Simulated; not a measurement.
# Ge2Sc6, a composed functional: a self-consistent calculation at fixed positions

Program: an electronic-structure code (development build), plane waves with its own PAW datasets. The cell is a known structure type with other elements put in, at an estimated volume. It was generated, and needn't be a real material.

## Input

Lengths are in Å, energies in eV and positions fractional. Keys for the starting density, mixing and convergence are left out.

```yaml
crystal:
  lattice:
    - [5.039905, 0.0, 0.0]
    - [-2.519953, 4.36469, 0.0]
    - [0.0, 0.0, 8.937244]
  atoms:
    - { symbol: Ge, position: [0.3333, 0.6667, 0.25] }
    - { symbol: Ge, position: [0.6666, 0.3333, 0.75] }
    - { symbol: Sc, position: [0.0, 0.0, 0.25] }
    - { symbol: Sc, position: [0.0, 0.0, 0.75] }
    - { symbol: Sc, position: [0.3333, 0.6667, 0.583] }
    - { symbol: Sc, position: [0.6666, 0.3333, 0.083] }
    - { symbol: Sc, position: [0.3333, 0.6667, 0.917] }
    - { symbol: Sc, position: [0.6667, 0.3334, 0.417] }
kpoints:
  mp_grid: { grid: [3, 3, 1], shift: [0, 0, 0] }
magnetization:
  spin_polarized: false
scf:
  occupations: { method: fermi_dirac }
hamiltonian:
  pseudopotentials: { kind: paw }
  xc:
    exchange: hjs_pbesol
    correlation: pbesol
    exx: { coeff: 0.179, omega: 0.159 }
basis:
  ecutwfc: 420
```

## Result

The hybrid ran on the mesh above. Its free energy and density were then corrected to a 4×4×2 mesh, by adding the change that a PBEsol run showed between the two meshes.

- Free energy: -21226.3802 eV per cell, -2653.2975 eV per atom (its zero depends on the PAW datasets)
- Valence electrons: 94
- k-points at the start of the run: 5
- Spin: not polarised

Electrons near each atom are the smooth valence density's integral over a sphere (radii in Å: Ge 1.40, Sc 1.40). The spheres may overlap, only waves up to 11 Å⁻¹ are summed, and the values aren't ionic charges.

| Atom | Electrons |
|---|---|
| Ge 1 | 12.88 |
| Ge 2 | 12.88 |
| Sc 3 | 9.37 |
| Sc 4 | 9.37 |
| Sc 5 | 9.41 |
| Sc 6 | 9.41 |
| Sc 7 | 9.41 |
| Sc 8 | 9.41 |

Long-wave Fourier components of the smooth valence density, as its integral over the cell times exp(-iG·r), in electrons:

| h k l | d, Å | Re | Im |
|---|---|---|---|
| 0 0 2 | 4.469 | -23.2 | 0.00 |
| 0 1 0 | 4.365 | -11.5 | 0.00 |
| 1 -1 0 | 4.365 | -11.5 | -0.01 |
| 1 0 0 | 4.365 | -11.5 | -0.01 |
| 0 1 1 | 3.922 | 6.02 | 0.00 |
| 0 1 -1 | 3.922 | -6.02 | 0.00 |
| 1 -1 1 | 3.922 | 6.02 | 0.00 |
| 1 -1 -1 | 3.922 | -6.02 | 0.00 |
| 1 0 1 | 3.922 | -6.02 | -0.01 |
| 1 0 -1 | 3.922 | 6.02 | 0.00 |
| 0 1 2 | 3.122 | -9.32 | 0.00 |
| 0 1 -2 | 3.122 | -9.32 | 0.00 |
| 1 -1 2 | 3.122 | -9.32 | 0.00 |
| 1 -1 -2 | 3.122 | -9.32 | 0.00 |

This state isn't known to be the ground state.
